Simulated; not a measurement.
# Ru2Si2La, PBE: a self-consistent calculation at fixed positions

Program: an electronic-structure code (development build), plane waves with its own PAW datasets. The cell is a known structure type with other elements put in, then strained and with its atoms displaced. It was generated, and needn't be a real material.

## Input

Lengths are in Å, energies in eV and positions fractional. Keys for the starting density, mixing and convergence are left out.

```yaml
crystal:
  lattice:
    - [0.011815, 4.066916, 0.012641]
    - [3.994049, 0.011815, -0.050452]
    - [2.06259, 2.024418, -4.84553]
  atoms:
    - { symbol: Ru, position: [0.755317, 0.250058, 0.499912] }
    - { symbol: Ru, position: [0.250671, 0.748433, 0.499217] }
    - { symbol: Si, position: [0.369078, 0.371582, 0.249419] }
    - { symbol: Si, position: [0.623617, 0.64134, 0.748673] }
    - { symbol: La, position: [0.001576, 0.005117, 0.993825] }
kpoints:
  mp_grid: { grid: [5, 5, 4], shift: [0.5, 0.5, 0.0] }
magnetization:
  spin_polarized: false
scf:
  occupations: { method: fermi_dirac }
  lower_state_search: "off"
hamiltonian:
  pseudopotentials: { kind: paw }
  xc: pbe
basis:
  ecutwfc: 420
```

## Result

- Free energy: -19282.5892 eV per cell, -3856.5178 eV per atom (its zero depends on the PAW datasets)
- Energy extrapolated to zero smearing: -19282.5440 eV per cell
- Valence electrons: 51
- k-points at the start of the run: 51
- Spin: not polarised

Electrons near each atom are the smooth valence density's integral over a sphere (radii in Å: Ru 1.40, Si 1.40, La 1.40). The spheres may overlap, only waves up to 11 Å⁻¹ are summed, and the values aren't ionic charges.

| Atom | Electrons |
|---|---|
| Ru 1 | 15.67 |
| Ru 2 | 15.66 |
| Si 3 | 4.22 |
| Si 4 | 4.25 |
| La 5 | 8.40 |

Long-wave Fourier components of the smooth valence density, as its integral over the cell times exp(-iG·r), in electrons:

| h k l | d, Å | Re | Im |
|---|---|---|---|
| 0 0 1 | 4.825 | -19.0 | 0.21 |
| 1 0 0 | 3.756 | 3.43 | -0.12 |
| 1 0 1 | 3.739 | 2.62 | 0.09 |
| 0 1 1 | 3.723 | 3.05 | 0.13 |
| 0 1 0 | 3.658 | 3.05 | -0.08 |
| 1 1 1 | 2.858 | -12.9 | 0.17 |
| 1 -1 0 | 2.841 | -12.9 | 0.66 |
| 0 1 2 | 2.536 | 3.55 | 0.10 |
| 1 0 -1 | 2.531 | 3.55 | -0.12 |
| 1 0 2 | 2.515 | 3.96 | 0.22 |
| 0 1 -1 | 2.475 | 3.56 | -0.23 |
| 1 1 2 | 2.474 | 18.5 | -0.04 |
| 1 -1 -1 | 2.472 | 18.4 | -0.46 |
| 1 1 0 | 2.445 | 18.0 | -0.32 |

This state isn't known to be the ground state.
